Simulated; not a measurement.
# In4S8Se2, PBE: a self-consistent calculation at fixed positions

Program: an electronic-structure code (development build), plane waves with its own PAW datasets. The cell is a known structure type with other elements put in, then strained and with its atoms displaced. It was generated, and needn't be a real material.

## Input

Lengths are in Å, energies in eV and positions fractional. Keys for the starting density, mixing and convergence are left out.

```yaml
crystal:
  lattice:
    - [-0.034089, 5.374264, 5.410124]
    - [5.381742, -0.047615, 5.42365]
    - [5.364678, 5.370726, -0.030551]
  atoms:
    - { symbol: In, position: [0.641148, 0.582451, 0.63607] }
    - { symbol: In, position: [0.11574, 0.609665, 0.63417] }
    - { symbol: In, position: [0.607219, 0.632865, 0.097639] }
    - { symbol: In, position: [0.632866, 0.155677, 0.637813] }
    - { symbol: S, position: [0.431516, 0.352668, 0.371889] }
    - { symbol: S, position: [0.401105, 0.893969, 0.850679] }
    - { symbol: S, position: [0.398429, 0.366135, 0.873195] }
    - { symbol: S, position: [0.854718, 0.392998, 0.878107] }
    - { symbol: S, position: [0.806164, 0.403981, 0.379107] }
    - { symbol: S, position: [0.879377, 0.818096, 0.863723] }
    - { symbol: S, position: [0.380736, 0.866243, 0.375234] }
    - { symbol: S, position: [0.847028, 0.884208, 0.3746] }
    - { symbol: Se, position: [0.962766, 0.010653, 0.021336] }
    - { symbol: Se, position: [0.2392, 0.266725, 0.234076] }
kpoints:
  mp_grid: { grid: [3, 3, 3], shift: [0.5, 0.0, 0.0] }
magnetization:
  spin_polarized: false
scf:
  occupations: { method: gaussian, width: 0.1974 }
  lower_state_search: "off"
hamiltonian:
  pseudopotentials: { kind: paw }
  xc: pbe
basis:
  ecutwfc: 420
```

## Result

- Free energy: -40546.0060 eV per cell, -2896.1433 eV per atom (its zero depends on the PAW datasets)
- Energy extrapolated to zero smearing: -40545.9540 eV per cell
- Valence electrons: 132
- k-points at the start of the run: 14
- Spin: not polarised

Electrons near each atom are the smooth valence density's integral over a sphere (radii in Å: In 1.40, S 1.32, Se 1.40). The spheres may overlap, only waves up to 11 Å⁻¹ are summed, and the values aren't ionic charges.

| Atom | Electrons |
|---|---|
| In 1 | 11.56 |
| In 2 | 11.43 |
| In 3 | 11.58 |
| In 4 | 11.62 |
| S 5 | 5.29 |
| S 6 | 5.26 |
| S 7 | 5.47 |
| S 8 | 5.44 |
| S 9 | 5.47 |
| S 10 | 5.40 |
| S 11 | 5.19 |
| S 12 | 5.31 |
| Se 13 | 14.95 |
| Se 14 | 14.86 |

Long-wave Fourier components of the smooth valence density, as its integral over the cell times exp(-iG·r), in electrons:

| h k l | d, Å | Re | Im |
|---|---|---|---|
| 0 1 0 | 6.273 | -7.82 | -2.45 |
| 1 0 0 | 6.252 | -5.01 | 10.1 |
| 0 0 1 | 6.246 | 2.00 | 3.22 |
| 1 1 1 | 6.199 | -4.70 | -2.62 |
| 1 1 0 | 5.432 | 2.50 | 2.42 |
| 1 0 1 | 5.396 | -2.98 | -0.91 |
| 0 1 1 | 5.390 | 1.58 | -3.43 |
| 0 1 -1 | 3.844 | 23.9 | 5.80 |
| 1 0 -1 | 3.832 | 24.2 | 1.78 |
| 1 -1 0 | 3.832 | 23.0 | -2.46 |
| 1 2 1 | 3.820 | 26.8 | 0.91 |
| 2 1 1 | 3.813 | 24.1 | 3.32 |
| 1 1 2 | 3.795 | 24.7 | -6.62 |
| 1 1 -1 | 3.279 | 17.0 | -18.7 |

This state isn't known to be the ground state.
